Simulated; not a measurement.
# Ba2V2As2F2, PBE with spin-orbit coupling: a self-consistent calculation at fixed positions

Program: an electronic-structure code (development build), plane waves with its own PAW datasets. The cell is a known structure type with other elements put in, at an estimated volume. It was generated, and needn't be a real material.

## Input

Lengths are in Å, energies in eV and positions fractional. Keys for the starting density, mixing and convergence are left out.

```yaml
crystal:
  lattice:
    - [4.312755, 0.0, 0.0]
    - [0.0, 4.312755, 0.0]
    - [0.0, 0.0, 9.807555]
  atoms:
    - { symbol: Ba, position: [0.25, 0.25, 0.33343] }
    - { symbol: Ba, position: [0.75, 0.75, 0.66657] }
    - { symbol: V, position: [0.25, 0.75, 0.0], spin: 2, spin_axis: [0.0, 0.0, 1.0] }
    - { symbol: V, position: [0.75, 0.25, 0.0], spin: -2, spin_axis: [0.0, 0.0, 1.0] }
    - { symbol: As, position: [0.75, 0.75, 0.1444] }
    - { symbol: As, position: [0.25, 0.25, 0.8556] }
    - { symbol: F, position: [0.25, 0.75, 0.5] }
    - { symbol: F, position: [0.75, 0.25, 0.5] }
kpoints:
  mp_grid: { grid: [4, 4, 2], shift: [0.0, 0.0, 0.5] }
magnetization:
  noncollinear: true
  spin_orbit: true
scf:
  occupations: { method: fermi_dirac, width: 0.0236 }
hamiltonian:
  pseudopotentials: { kind: paw_fr }
  xc: pbe
basis:
  ecutwfc: 420
```

## Result

- Free energy: -29071.9419 eV per cell, -3633.9927 eV per atom (its zero depends on the PAW datasets)
- Energy extrapolated to zero smearing: -29071.9411 eV per cell
- Valence electrons: 90
- k-points at the start of the run: 7
- Spin: spinor wavefunctions
- Total spin moment of the cell: about (0.0, 0.0, 0.0) μB

Electrons near each atom are the smooth valence density's integral over a sphere (radii in Å: Ba 1.40, V 1.40, As 1.40, F 0.96). The spheres may overlap, only waves up to 11 Å⁻¹ are summed, and the values aren't ionic charges. The spin moments are the program's own, under a smooth weight round each atom that overlaps its neighbours', so an atom can show some of a neighbour's spin and they needn't add up to the total.

| Atom | Electrons | Spin moment (x, y, z), μB |
|---|---|---|
| Ba 1 | 7.34 | 0.00, 0.00, 0.00 |
| Ba 2 | 7.34 | 0.00, 0.00, 0.00 |
| V 3 | 12.04 | 0.00, 0.00, 1.50 |
| V 4 | 12.04 | 0.00, 0.00, -1.50 |
| As 5 | 14.23 | 0.00, 0.00, 0.00 |
| As 6 | 14.23 | 0.00, 0.00, 0.00 |
| F 7 | 6.69 | 0.00, 0.00, 0.00 |
| F 8 | 6.69 | 0.00, 0.00, 0.00 |

Long-wave Fourier components of the smooth valence density, as its integral over the cell times exp(-iG·r), in electrons:

| h k l | d, Å | Re | Im |
|---|---|---|---|
| 0 0 1 | 9.808 | 19.9 | 0.00 |
| 0 0 2 | 4.904 | 22.0 | 0.00 |
| 0 1 1 | 3.948 | 9.67 | 0.00 |
| 0 1 -1 | 3.948 | -9.67 | 0.00 |
| 1 0 1 | 3.948 | 9.67 | 0.00 |
| 1 0 -1 | 3.948 | -9.67 | 0.00 |
| 0 0 3 | 3.269 | -5.57 | 0.00 |
| 0 1 2 | 3.239 | 27.3 | 0.00 |
| 0 1 -2 | 3.239 | -27.3 | 0.00 |
| 1 0 2 | 3.239 | 27.3 | 0.00 |
| 1 0 -2 | 3.239 | -27.3 | 0.00 |
| 1 1 0 | 3.050 | 0.48 | 0.00 |
| 1 -1 0 | 3.050 | -0.48 | 0.00 |
| 1 1 1 | 2.912 | -3.52 | 0.00 |

This state isn't known to be the ground state.
